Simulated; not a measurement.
# Sn2O2, PBE: a self-consistent calculation at fixed positions

Program: an electronic-structure code (development build), plane waves with its own PAW datasets. The cell is strained, with displaced atoms. It was generated, and needn't be a real material.

## Input

Lengths are in Å, energies in eV and positions fractional. Keys for the starting density, mixing and convergence are left out.

```yaml
crystal:
  lattice:
    - [3.904396, -0.03025, -0.008374]
    - [-0.03025, 3.876707, 0.018941]
    - [-0.010651, 0.024092, 4.887028]
  atoms:
    - { symbol: Sn, position: [0.997503, 0.510694, 0.237182] }
    - { symbol: Sn, position: [0.513494, 0.007595, 0.761872] }
    - { symbol: O, position: [0.976597, 0.010594, 0.992299] }
    - { symbol: O, position: [0.514395, 0.467451, 0.011111] }
kpoints:
  mp_grid: { grid: [5, 5, 4], shift: [0.5, 0.0, 0.5] }
magnetization:
  spin_polarized: false
scf:
  occupations: { method: fermi_dirac }
  lower_state_search: "off"
hamiltonian:
  pseudopotentials: { kind: paw }
  xc: pbe
basis:
  ecutwfc: 420
```

## Result

- Free energy: -13183.2240 eV per cell, -3295.8060 eV per atom (its zero depends on the PAW datasets)
- Energy extrapolated to zero smearing: -13183.2233 eV per cell
- Valence electrons: 40
- k-points at the start of the run: 50
- Spin: not polarised

Electrons near each atom are the smooth valence density's integral over a sphere (radii in Å: Sn 1.40, O 0.95). The spheres may overlap, only waves up to 11 Å⁻¹ are summed, and the values aren't ionic charges.

| Atom | Electrons |
|---|---|
| Sn 1 | 12.15 |
| Sn 2 | 12.19 |
| O 3 | 5.66 |
| O 4 | 5.66 |

Long-wave Fourier components of the smooth valence density, as its integral over the cell times exp(-iG·r), in electrons:

| h k l | d, Å | Re | Im |
|---|---|---|---|
| 0 0 1 | 4.887 | 12.4 | -0.11 |
| 1 0 0 | 3.904 | 0.00 | 2.16 |
| 0 1 0 | 3.876 | 0.11 | -1.17 |
| 1 0 -1 | 3.057 | 0.58 | 17.0 |
| 0 1 1 | 3.051 | 0.91 | 15.7 |
| 1 0 1 | 3.044 | -0.53 | -14.7 |
| 0 1 -1 | 3.022 | -0.81 | -18.0 |
| 1 -1 0 | 2.772 | -6.91 | -0.68 |
| 1 1 0 | 2.730 | -6.52 | 2.19 |
| 0 0 2 | 2.443 | -5.51 | -0.24 |
| 1 -1 -1 | 2.422 | 7.41 | -0.23 |
| 1 -1 1 | 2.401 | 5.55 | -0.41 |
| 1 1 1 | 2.387 | 6.15 | 0.79 |
| 1 1 -1 | 2.379 | 7.04 | 0.85 |

This state isn't known to be the ground state.
